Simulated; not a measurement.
# Cd4P6Cl, a composed functional: a self-consistent calculation at fixed positions

Program: an electronic-structure code (development build), plane waves with its own PAW datasets. The cell is a crystal's, with a point defect. It was generated, and needn't be a real material.

## Input

Lengths are in Å, energies in eV and positions fractional. Keys for the starting density, mixing and convergence are left out.

```yaml
crystal:
  lattice:
    - [3.941611, 4.535621, 0.018688]
    - [3.940854, -4.534949, 0.019151]
    - [1.364876, 0.000502, -7.3996]
  atoms:
    - { symbol: Cd, position: [0.161673, 0.850477, 0.996032] }
    - { symbol: Cd, position: [0.85954, 0.148797, 0.493533] }
    - { symbol: Cd, position: [0.626539, 0.355388, 0.91126] }
    - { symbol: Cd, position: [0.339997, 0.627772, 0.418626] }
    - { symbol: P, position: [0.154605, 0.066119, 0.68426] }
    - { symbol: P, position: [0.075603, 0.166283, 0.185409] }
    - { symbol: P, position: [0.029655, 0.454299, 0.968297] }
    - { symbol: P, position: [0.446223, 0.021796, 0.461552] }
    - { symbol: P, position: [0.413089, 0.319763, 0.237692] }
    - { symbol: P, position: [0.315447, 0.404058, 0.746528] }
    - { symbol: Cl, position: [0.911423, 0.583185, 0.502167] }
kpoints:
  mp_grid: { grid: [3, 3, 3], shift: [0.0, 0.0, 0.5] }
magnetization:
  spin_polarized: false
scf:
  occupations: { method: fermi_dirac }
  lower_state_search: "off"
hamiltonian:
  pseudopotentials: { kind: paw }
  xc: { exchange: r2scan, correlation: pbe }
basis:
  ecutwfc: 500
```

## Result

- Free energy: -38712.0958 eV per cell, -3519.2814 eV per atom (its zero depends on the PAW datasets)
- Energy extrapolated to zero smearing: -38712.0488 eV per cell
- Valence electrons: 117
- k-points at the start of the run: 14
- Spin: not polarised

Electrons near each atom are the smooth valence density's integral over a sphere (radii in Å: Cd 1.40, P 1.39, Cl 1.28). The spheres may overlap, only waves up to 11 Å⁻¹ are summed, and the values aren't ionic charges.

| Atom | Electrons |
|---|---|
| Cd 1 | 18.79 |
| Cd 2 | 18.84 |
| Cd 3 | 18.82 |
| Cd 4 | 18.85 |
| P 5 | 4.67 |
| P 6 | 4.71 |
| P 7 | 4.65 |
| P 8 | 4.60 |
| P 9 | 4.69 |
| P 10 | 4.70 |
| Cl 11 | 6.27 |

Long-wave Fourier components of the smooth valence density, as its integral over the cell times exp(-iG·r), in electrons:

| h k l | d, Å | Re | Im |
|---|---|---|---|
| 0 0 1 | 7.406 | -6.50 | 0.36 |
| 1 0 0 | 5.896 | 4.61 | -12.9 |
| 0 1 0 | 5.896 | -6.58 | -10.3 |
| 1 0 1 | 4.948 | -12.2 | -6.76 |
| 0 1 1 | 4.947 | 8.59 | -0.26 |
| 1 -1 0 | 4.535 | -13.6 | -4.27 |
| 1 0 -1 | 4.338 | 7.64 | -6.29 |
| 0 1 -1 | 4.338 | -9.92 | 2.69 |
| 1 1 0 | 3.879 | 51.4 | 1.92 |
| 1 -1 1 | 3.868 | 17.4 | -47.2 |
| 1 -1 -1 | 3.868 | -14.0 | -48.9 |
| 1 1 1 | 3.717 | 4.64 | -0.44 |
| 0 0 2 | 3.703 | 45.3 | 26.3 |
| 1 0 2 | 3.345 | 11.4 | -13.5 |

This state isn't known to be the ground state.
